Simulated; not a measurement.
# La2Au4, a composed functional: a self-consistent calculation at fixed positions

Program: an electronic-structure code (development build), plane waves with its own PAW datasets. The cell is a known structure type with other elements put in, at an estimated volume, with no exact symmetry. It was generated, and needn't be a real material.

## Input

Lengths are in Å, energies in eV and positions fractional. Keys for the starting density, mixing and convergence are left out.

```yaml
crystal:
  lattice:
    - [-0.01678993, 4.025689, 4.07157216]
    - [4.05948762, 0.0835101, 3.97127314]
    - [4.15906047, 4.02496283, -0.01606376]
  atoms:
    - { symbol: La, position: [0.007094, 0.010453, 0.015428] }
    - { symbol: La, position: [0.198943, 0.238307, 0.309729] }
    - { symbol: Au, position: [0.601257, 0.665932, 0.593017] }
    - { symbol: Au, position: [0.127397, 0.607402, 0.651719] }
    - { symbol: Au, position: [0.63408, 0.617709, 0.13498] }
    - { symbol: Au, position: [0.601823, 0.127678, 0.639923] }
kpoints:
  mp_grid: { grid: [4, 4, 4], shift: [0.0, 0.5, 0.0] }
magnetization:
  spin_polarized: false
scf:
  occupations: { method: fermi_dirac }
  lower_state_search: "off"
hamiltonian:
  pseudopotentials: { kind: paw }
  xc:
    exchange: { pbe: { weight: 1.0, kappa: 0.561, mu: 0.2442 } }
    correlation: lda
basis:
  ecutwfc: 420
```

## Result

- Free energy: -65732.1970 eV per cell, -10955.3662 eV per atom (its zero depends on the PAW datasets)
- Energy extrapolated to zero smearing: -65732.1146 eV per cell
- Valence electrons: 98
- k-points at the start of the run: 32
- Spin: not polarised

Electrons near each atom are the smooth valence density's integral over a sphere (radii in Å: La 1.40, Au 1.40). The spheres may overlap, only waves up to 11 Å⁻¹ are summed, and the values aren't ionic charges.

| Atom | Electrons |
|---|---|
| La 1 | 8.30 |
| La 2 | 8.32 |
| Au 3 | 18.00 |
| Au 4 | 17.99 |
| Au 5 | 17.98 |
| Au 6 | 17.99 |

Long-wave Fourier components of the smooth valence density, as its integral over the cell times exp(-iG·r), in electrons:

| h k l | d, Å | Re | Im |
|---|---|---|---|
| 1 0 0 | 4.712 | -15.2 | 12.0 |
| 0 0 1 | 4.709 | -17.2 | 14.4 |
| 1 1 1 | 4.688 | -17.4 | -14.2 |
| 0 1 0 | 4.559 | -13.1 | 14.9 |
| 0 1 1 | 4.116 | 0.37 | 0.80 |
| 1 1 0 | 4.027 | -4.57 | -3.12 |
| 1 0 1 | 3.982 | 9.95 | 0.04 |
| 1 0 -1 | 2.921 | 6.46 | 2.95 |
| 1 1 2 | 2.892 | 7.22 | -7.56 |
| 2 1 1 | 2.863 | 7.08 | -0.86 |
| 1 2 1 | 2.838 | 7.14 | 1.16 |
| 1 -1 0 | 2.833 | 6.36 | 3.82 |
| 0 1 -1 | 2.802 | 5.15 | -2.27 |
| 0 1 2 | 2.499 | 17.8 | 15.4 |

This state isn't known to be the ground state.
